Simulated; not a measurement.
# Cl6Rb2CaTb, r2SCAN: a self-consistent calculation at fixed positions

Program: an electronic-structure code (development build), plane waves with its own PAW datasets. The cell is a known structure type with other elements put in, at an estimated volume. It was generated, and needn't be a real material.

## Input

Lengths are in Å, energies in eV and positions fractional. Keys for the starting density, mixing and convergence are left out.

```yaml
crystal:
  lattice:
    - [0.0, 5.294556, 5.294556]
    - [5.294556, 0.0, 5.294556]
    - [5.294556, 5.294556, 0.0]
  atoms:
    - { symbol: Cl, position: [0.75, 0.25, 0.25] }
    - { symbol: Cl, position: [0.25, 0.75, 0.25] }
    - { symbol: Cl, position: [0.25, 0.75, 0.75] }
    - { symbol: Cl, position: [0.75, 0.25, 0.75] }
    - { symbol: Cl, position: [0.25, 0.25, 0.75] }
    - { symbol: Cl, position: [0.75, 0.75, 0.25] }
    - { symbol: Rb, position: [0.25, 0.25, 0.25] }
    - { symbol: Rb, position: [0.75, 0.75, 0.75] }
    - { symbol: Ca, position: [0.5, 0.5, 0.5] }
    - { symbol: Tb, position: [0.0, 0.0, 0.0] }
kpoints:
  mp_grid: { grid: [3, 3, 3], shift: [0.0, 0.0, 0.0] }
magnetization:
  spin_polarized: false
scf:
  occupations: { method: methfessel_paxton, width: 0.1247 }
hamiltonian:
  pseudopotentials: { kind: paw }
  xc: r2scan
basis:
  ecutwfc: 500
```

## Result

- Free energy: -24854.5210 eV per cell, -2485.4521 eV per atom (its zero depends on the PAW datasets)
- Energy extrapolated to zero smearing: -24854.5108 eV per cell
- Valence electrons: 89
- k-points at the start of the run: 14 (the crystal's symmetry wasn't imposed)
- Spin: not polarised

Electrons near each atom are the smooth valence density's integral over a sphere (radii in Å: Cl 1.28, Rb 1.40, Ca 1.40, Tb 1.40). The spheres may overlap, only waves up to 11 Å⁻¹ are summed, and the values aren't ionic charges.

| Atom | Electrons |
|---|---|
| Cl 1 | 6.29 |
| Cl 2 | 6.29 |
| Cl 3 | 6.29 |
| Cl 4 | 6.29 |
| Cl 5 | 6.29 |
| Cl 6 | 6.29 |
| Rb 7 | 7.42 |
| Rb 8 | 7.42 |
| Ca 9 | 8.54 |
| Tb 10 | 17.00 |

Long-wave Fourier components of the smooth valence density, as its integral over the cell times exp(-iG·r), in electrons:

| h k l | d, Å | Re | Im |
|---|---|---|---|
| 0 0 1 | 6.114 | 8.11 | 0.00 |
| 0 1 0 | 6.114 | 8.11 | 0.00 |
| 1 0 0 | 6.114 | 8.11 | 0.00 |
| 1 1 1 | 6.114 | 8.10 | 0.00 |
| 0 1 1 | 5.295 | 21.6 | 0.00 |
| 1 0 1 | 5.295 | 21.6 | 0.00 |
| 1 1 0 | 5.295 | 21.6 | 0.00 |
| 0 1 -1 | 3.744 | 21.4 | 0.00 |
| 1 0 -1 | 3.744 | 21.4 | 0.00 |
| 1 1 2 | 3.744 | 21.4 | 0.00 |
| 1 2 1 | 3.744 | 21.4 | 0.00 |
| 1 -1 0 | 3.744 | 21.4 | 0.00 |
| 2 1 1 | 3.744 | 21.4 | 0.00 |
| 0 1 2 | 3.193 | 6.39 | 0.00 |

This state isn't known to be the ground state.
